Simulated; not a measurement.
# C6Sc2Pb6, r2SCAN: a self-consistent calculation at fixed positions

Program: an electronic-structure code (development build), plane waves with its own PAW datasets. The cell is a known structure type with other elements put in, at an estimated volume. It was generated, and needn't be a real material.

## Input

Lengths are in Å, energies in eV and positions fractional. Keys for the starting density, mixing and convergence are left out.

```yaml
crystal:
  lattice:
    - [3.943995, 0.0, 0.0]
    - [-1.971998, 3.415606, 0.0]
    - [0.0, 0.0, 19.721151]
  atoms:
    - { symbol: C, position: [0.3333, 0.6667, 0.25] }
    - { symbol: C, position: [0.6666, 0.3333, 0.75] }
    - { symbol: C, position: [0.3333, 0.6667, 0.5876] }
    - { symbol: C, position: [0.6666, 0.3333, 0.0876] }
    - { symbol: C, position: [0.3333, 0.6667, 0.9124] }
    - { symbol: C, position: [0.6667, 0.3334, 0.4124] }
    - { symbol: Sc, position: [0.0, 0.0, 0.0] }
    - { symbol: Sc, position: [0.0, 0.0, 0.5] }
    - { symbol: Pb, position: [0.3333, 0.6667, 0.1293] }
    - { symbol: Pb, position: [0.6666, 0.3333, 0.6293] }
    - { symbol: Pb, position: [0.3333, 0.6667, 0.3707] }
    - { symbol: Pb, position: [0.6667, 0.3334, 0.8707] }
    - { symbol: Pb, position: [0.3333, 0.6667, 0.75] }
    - { symbol: Pb, position: [0.6666, 0.3333, 0.25] }
kpoints:
  mp_grid: { grid: [5, 5, 1], shift: [0.0, 0.0, 0.5] }
magnetization:
  spin_polarized: false
scf:
  occupations: { method: cold, width: 0.0166 }
  lower_state_search: "off"
hamiltonian:
  pseudopotentials: { kind: paw }
  xc: r2scan
basis:
  ecutwfc: 500
```

## Result

- Free energy: -77297.3604 eV per cell, -5521.2400 eV per atom (its zero depends on the PAW datasets)
- Energy extrapolated to zero smearing: -77297.3604 eV per cell
- Valence electrons: 130
- k-points at the start of the run: 13
- Spin: not polarised

Electrons near each atom are the smooth valence density's integral over a sphere (radii in Å: C 1.06, Sc 1.40, Pb 1.40). The spheres may overlap, only waves up to 11 Å⁻¹ are summed, and the values aren't ionic charges.

| Atom | Electrons |
|---|---|
| C 1 | 3.70 |
| C 2 | 3.70 |
| C 3 | 3.45 |
| C 4 | 3.45 |
| C 5 | 3.45 |
| C 6 | 3.45 |
| Sc 7 | 9.19 |
| Sc 8 | 9.19 |
| Pb 9 | 12.17 |
| Pb 10 | 12.17 |
| Pb 11 | 12.17 |
| Pb 12 | 12.17 |
| Pb 13 | 12.20 |
| Pb 14 | 12.20 |

Long-wave Fourier components of the smooth valence density, as its integral over the cell times exp(-iG·r), in electrons:

| h k l | d, Å | Re | Im |
|---|---|---|---|
| 0 0 2 | 9.861 | -9.06 | 0.00 |
| 0 0 4 | 4.930 | -5.44 | 0.00 |
| 0 1 0 | 3.416 | -19.9 | 0.00 |
| 1 -1 0 | 3.416 | -19.9 | -0.01 |
| 1 0 0 | 3.416 | -19.9 | -0.01 |
| 0 1 1 | 3.365 | 6.39 | 0.00 |
| 0 1 -1 | 3.365 | -6.39 | 0.00 |
| 1 -1 1 | 3.365 | 6.39 | 0.00 |
| 1 -1 -1 | 3.365 | -6.39 | 0.00 |
| 1 0 1 | 3.365 | -6.39 | 0.00 |
| 1 0 -1 | 3.365 | 6.40 | 0.00 |
| 0 0 6 | 3.287 | -13.2 | 0.00 |
| 0 1 2 | 3.228 | 22.3 | -0.01 |
| 0 1 -2 | 3.228 | 22.3 | 0.01 |

This state isn't known to be the ground state.
